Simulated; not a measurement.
# F6ReK2, r2SCAN: a self-consistent calculation at fixed positions

Program: an electronic-structure code (development build), plane waves with its own PAW datasets. The cell is strained, with displaced atoms. It was generated, and needn't be a real material.

## Input

Lengths are in Å, energies in eV and positions fractional. Keys for the starting density, mixing and convergence are left out.

```yaml
crystal:
  lattice:
    - [2.903986, 4.927698, -0.070713]
    - [-2.880236, 4.913986, -0.005845]
    - [-0.050877, -0.034667, 4.483365]
  atoms:
    - { symbol: F, position: [0.166957, 0.672645, 0.772008] }
    - { symbol: F, position: [0.150508, 0.168166, 0.773144] }
    - { symbol: F, position: [0.672389, 0.167747, 0.768818] }
    - { symbol: F, position: [0.835215, 0.325992, 0.227587] }
    - { symbol: F, position: [0.320937, 0.836569, 0.217853] }
    - { symbol: F, position: [0.836861, 0.839292, 0.223354] }
    - { symbol: Re, position: [0.996992, 0.004121, 0.004845] }
    - { symbol: K, position: [0.328904, 0.337422, 0.29739] }
    - { symbol: K, position: [0.662128, 0.669037, 0.685416] }
kpoints:
  mp_grid: { grid: [4, 4, 4], shift: [0.5, 0.5, 0.5] }
magnetization:
  spin_polarized: false
scf:
  occupations: { method: gaussian, width: 0.1263 }
  lower_state_search: "off"
hamiltonian:
  pseudopotentials: { kind: paw }
  xc: r2scan
basis:
  ecutwfc: 500
```

## Result

- Free energy: -18829.6836 eV per cell, -2092.1871 eV per atom (its zero depends on the PAW datasets)
- Energy extrapolated to zero smearing: -18829.6028 eV per cell
- Valence electrons: 75
- k-points at the start of the run: 32
- Spin: not polarised

Electrons near each atom are the smooth valence density's integral over a sphere (radii in Å: F 0.96, Re 1.40, K 1.40). The spheres may overlap, only waves up to 11 Å⁻¹ are summed, and the values aren't ionic charges.

| Atom | Electrons |
|---|---|
| F 1 | 6.77 |
| F 2 | 6.80 |
| F 3 | 6.79 |
| F 4 | 6.80 |
| F 5 | 6.82 |
| F 6 | 6.80 |
| Re 7 | 14.73 |
| K 8 | 7.83 |
| K 9 | 7.83 |

Long-wave Fourier components of the smooth valence density, as the integral over the cell of the density times exp(-iG·r), in electrons:

| h k l | d, Å | Re | Im |
|---|---|---|---|
| 1 0 0 | 4.996 | 12.4 | 0.14 |
| 0 1 0 | 4.976 | 11.6 | -0.42 |
| 1 1 0 | 4.920 | 12.9 | -0.16 |
| 0 0 1 | 4.482 | 12.1 | -0.42 |
| 1 0 -1 | 3.382 | 11.6 | -0.21 |
| 0 1 1 | 3.350 | 12.4 | -0.64 |
| 1 1 -1 | 3.339 | 11.9 | 0.07 |
| 0 1 -1 | 3.311 | 11.2 | 0.07 |
| 1 0 1 | 3.292 | 12.0 | -0.90 |
| 1 1 1 | 3.288 | 11.6 | 0.20 |
| 1 -1 0 | 2.892 | 6.79 | 1.25 |
| 2 1 0 | 2.859 | 6.86 | -0.56 |
| 1 2 0 | 2.848 | 6.65 | -0.38 |
| 2 0 0 | 2.498 | -12.0 | -0.47 |

This state isn't known to be the ground state.
